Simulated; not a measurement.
# Mn2Sn2S4Br2, LDA: a self-consistent calculation at fixed positions

Program: an electronic-structure code (development build), plane waves with its own PAW datasets. The cell is a known structure type with other elements put in, then strained and with its atoms displaced. It was generated, and needn't be a real material.

## Input

Lengths are in Å, energies in eV and positions fractional. Keys for the starting density, mixing and convergence are left out.

```yaml
crystal:
  lattice:
    - [-0.047381, 3.922673, -0.051731]
    - [6.310505, -2.039275, 0.262588]
    - [-0.19212, 0.126682, -9.614051]
  atoms:
    - { symbol: Mn, position: [0.024092, 0.021901, 0.505695] }
    - { symbol: Sn, position: [0.322588, 0.589216, 0.804624] }
    - { symbol: Sn, position: [0.712168, 0.425761, 0.187586] }
    - { symbol: S, position: [0.912465, 0.849226, 0.764213] }
    - { symbol: S, position: [0.083151, 0.146864, 0.243021] }
    - { symbol: Br, position: [0.365151, 0.723104, 0.433253] }
    - { symbol: Br, position: [0.603678, 0.277129, 0.578452] }
    - { symbol: S, position: [0.359865, 0.724936, 0.03931] }
    - { symbol: S, position: [0.639974, 0.28811, 0.955999] }
    - { symbol: Mn, position: [0.014328, 0.012169, 0.001476] }
kpoints:
  mp_grid: { grid: [5, 3, 2], shift: [0.0, 0.5, 0.0] }
magnetization:
  spin_polarized: true
  magnetic_field: 80.96
scf:
  occupations: { method: gaussian, width: 0.1258 }
hamiltonian:
  pseudopotentials: { kind: paw }
  xc: lda
basis:
  ecutwfc: 420
```

## Result

- Free energy: -28310.4378 eV per cell, -2831.0438 eV per atom (its zero depends on the PAW datasets)
- Energy extrapolated to zero smearing: -28310.4228 eV per cell
- Valence electrons: 96
- k-points at the start of the run: 16
- Spin: collinear
- Total spin moment of the cell: about 8.1 μB

Electrons near each atom are the smooth valence density's integral over a sphere (radii in Å: Mn 1.40, Sn 1.40, S 1.32, Br 1.40). The spheres may overlap, only waves up to 11 Å⁻¹ are summed, and the values aren't ionic charges. The spin moments are the program's own, from other spheres that don't overlap.

| Atom | Electrons | Spin moment, μB |
|---|---|---|
| Mn 1 | 13.85 | 4.09 |
| Sn 2 | 12.26 | -0.03 |
| Sn 3 | 12.20 | -0.03 |
| S 4 | 5.30 | -0.06 |
| S 5 | 5.23 | -0.06 |
| Br 6 | 6.01 | 0.04 |
| Br 7 | 6.07 | 0.05 |
| S 8 | 5.28 | -0.05 |
| S 9 | 5.30 | -0.04 |
| Mn 10 | 14.02 | 3.57 |

Long-wave Fourier components of the smooth valence density, as its integral over the cell times exp(-iG·r), in electrons:

| h k l | d, Å | Re | Im |
|---|---|---|---|
| 0 0 1 | 9.598 | 9.30 | 1.16 |
| 0 1 0 | 6.279 | 7.94 | -1.70 |
| 0 1 -1 | 5.398 | 4.05 | 0.59 |
| 0 1 1 | 5.122 | -17.2 | 1.29 |
| 0 0 2 | 4.799 | 14.0 | -1.72 |
| 0 1 -2 | 3.922 | 39.6 | -2.70 |
| 1 -1 0 | 3.768 | 17.6 | -0.73 |
| 1 0 0 | 3.718 | 12.1 | -2.58 |
| 0 1 2 | 3.712 | 19.1 | -2.81 |
| 1 -1 1 | 3.558 | -11.4 | 1.17 |
| 1 0 1 | 3.475 | 8.25 | -0.04 |
| 1 -1 -1 | 3.459 | 9.16 | -1.71 |
| 1 0 -1 | 3.459 | -10.1 | 3.88 |
| 0 0 3 | 3.199 | -13.4 | 0.13 |

This state isn't known to be the ground state.
